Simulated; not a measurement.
# Mn2Br6Rb2, a composed functional: a self-consistent calculation at fixed positions

Program: an electronic-structure code (development build), plane waves with its own PAW datasets. The cell is strained, with displaced atoms. It was generated, and needn't be a real material.

## Input

Lengths are in Å, energies in eV and positions fractional. Keys for the starting density, mixing and convergence are left out.

```yaml
crystal:
  lattice:
    - [3.900772, 6.766732, -0.027447]
    - [-3.871081, 6.74959, -0.030611]
    - [0.002658, -0.028155, 6.59542]
  atoms:
    - { symbol: Mn, position: [0.020756, 0.00477, 0.993073] }
    - { symbol: Mn, position: [0.95133, 0.006477, 0.525607] }
    - { symbol: Br, position: [0.173248, 0.196727, 0.297317] }
    - { symbol: Br, position: [0.84901, 0.315501, 0.719904] }
    - { symbol: Br, position: [0.661883, 0.151162, 0.248205] }
    - { symbol: Br, position: [0.817744, 0.83992, 0.709917] }
    - { symbol: Br, position: [0.157141, 0.681767, 0.264032] }
    - { symbol: Br, position: [0.322261, 0.830929, 0.724629] }
    - { symbol: Rb, position: [0.337116, 0.334827, 0.74956] }
    - { symbol: Rb, position: [0.663786, 0.661931, 0.288719] }
kpoints:
  mp_grid: { grid: [3, 3, 3], shift: [0.0, 0.5, 0.0] }
magnetization:
  spin_polarized: false
scf:
  occupations: { method: gaussian, width: 0.0136 }
  lower_state_search: "off"
hamiltonian:
  pseudopotentials: { kind: paw }
  xc: { exchange: r2scan, correlation: pbe }
basis:
  ecutwfc: 500
```

## Result

- Free energy: -31124.0941 eV per cell, -3112.4094 eV per atom (its zero depends on the PAW datasets)
- Energy extrapolated to zero smearing: -31124.0941 eV per cell
- Valence electrons: 90
- k-points at the start of the run: 14
- Spin: not polarised

Electrons near each atom are the smooth valence density's integral over a sphere (radii in Å: Mn 1.40, Br 1.40, Rb 1.40). The spheres may overlap, only waves up to 11 Å⁻¹ are summed, and the values aren't ionic charges.

| Atom | Electrons |
|---|---|
| Mn 1 | 13.69 |
| Mn 2 | 14.05 |
| Br 3 | 6.06 |
| Br 4 | 6.14 |
| Br 5 | 6.08 |
| Br 6 | 6.15 |
| Br 7 | 6.08 |
| Br 8 | 6.09 |
| Rb 9 | 7.44 |
| Rb 10 | 7.44 |

Long-wave Fourier components of the smooth valence density, as its integral over the cell times exp(-iG·r), in electrons:

| h k l | d, Å | Re | Im |
|---|---|---|---|
| 1 1 0 | 6.758 | 24.4 | 2.54 |
| 1 0 0 | 6.750 | 25.2 | 1.97 |
| 0 1 0 | 6.725 | 26.4 | -1.36 |
| 0 0 1 | 6.595 | -7.38 | 2.78 |
| 1 1 -1 | 4.740 | 3.50 | -6.55 |
| 1 0 -1 | 4.726 | -2.13 | -8.80 |
| 0 1 -1 | 4.720 | -2.65 | -4.31 |
| 1 0 1 | 4.709 | 1.61 | -3.45 |
| 1 1 1 | 4.700 | -0.13 | 1.01 |
| 0 1 1 | 4.697 | 2.65 | 2.15 |
| 2 1 0 | 3.905 | 23.6 | 2.01 |
| 1 2 0 | 3.890 | 25.5 | 3.63 |
| 1 -1 0 | 3.886 | 25.0 | 4.15 |
| 2 2 0 | 3.379 | 6.05 | 1.63 |

This state isn't known to be the ground state.
